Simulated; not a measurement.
# SrBi2S6, PBE: a self-consistent calculation at fixed positions

Program: an electronic-structure code (development build), plane waves with its own PAW datasets. The cell is a known structure type with other elements put in, at an estimated volume. It was generated, and needn't be a real material.

## Input

Lengths are in Å, energies in eV and positions fractional. Keys for the starting density, mixing and convergence are left out.

```yaml
crystal:
  lattice:
    - [3.186505, 5.519188, 0.0]
    - [-3.186505, 5.519188, 0.0]
    - [0.0, 0.0, 6.142272]
  atoms:
    - { symbol: Sr, position: [0.0, 0.0, 0.0] }
    - { symbol: Bi, position: [0.33333, 0.33334, 0.5] }
    - { symbol: Bi, position: [0.66667, 0.66666, 0.5] }
    - { symbol: S, position: [0.6278, 0.3722, 0.2764] }
    - { symbol: S, position: [0.0, 0.6278, 0.2764] }
    - { symbol: S, position: [0.3722, 0.0, 0.2764] }
    - { symbol: S, position: [0.0, 0.3722, 0.7236] }
    - { symbol: S, position: [0.3722, 0.6278, 0.7236] }
    - { symbol: S, position: [0.6278, 0.0, 0.7236] }
kpoints:
  mp_grid: { grid: [3, 3, 3], shift: [0.0, 0.0, 0.0] }
magnetization:
  spin_polarized: false
scf:
  occupations: { method: fermi_dirac }
  lower_state_search: "off"
hamiltonian:
  pseudopotentials: { kind: paw }
  xc: pbe
basis:
  ecutwfc: 420
```

## Result

- Free energy: -33749.4908 eV per cell, -3749.9434 eV per atom (its zero depends on the PAW datasets)
- Energy extrapolated to zero smearing: -33749.4879 eV per cell
- Valence electrons: 76
- k-points at the start of the run: 7
- Spin: not polarised

Electrons near each atom are the smooth valence density's integral over a sphere (radii in Å: Sr 1.40, Bi 1.40, S 1.32). The spheres may overlap, only waves up to 11 Å⁻¹ are summed, and the values aren't ionic charges.

| Atom | Electrons |
|---|---|
| Sr 1 | 8.05 |
| Bi 2 | 13.18 |
| Bi 3 | 13.18 |
| S 4 | 5.48 |
| S 5 | 5.48 |
| S 6 | 5.48 |
| S 7 | 5.48 |
| S 8 | 5.48 |
| S 9 | 5.48 |

Long-wave Fourier components of the smooth valence density, as its integral over the cell times exp(-iG·r), in electrons:

| h k l | d, Å | Re | Im |
|---|---|---|---|
| 0 0 1 | 6.142 | -21.9 | 0.00 |
| 1 1 0 | 5.519 | -8.06 | 0.00 |
| 0 1 0 | 5.519 | -8.06 | 0.00 |
| 1 0 0 | 5.519 | -8.06 | 0.00 |
| 1 1 1 | 4.105 | 16.8 | 0.00 |
| 1 1 -1 | 4.105 | 16.8 | 0.00 |
| 0 1 1 | 4.105 | 16.8 | 0.00 |
| 0 1 -1 | 4.105 | 16.8 | 0.00 |
| 1 0 1 | 4.105 | 16.8 | 0.00 |
| 1 0 -1 | 4.105 | 16.8 | 0.00 |
| 1 2 0 | 3.187 | 13.2 | 0.00 |
| 2 1 0 | 3.187 | 13.2 | 0.00 |
| 1 -1 0 | 3.187 | 13.2 | 0.00 |
| 0 0 2 | 3.071 | 5.33 | 0.00 |

This state isn't known to be the ground state.
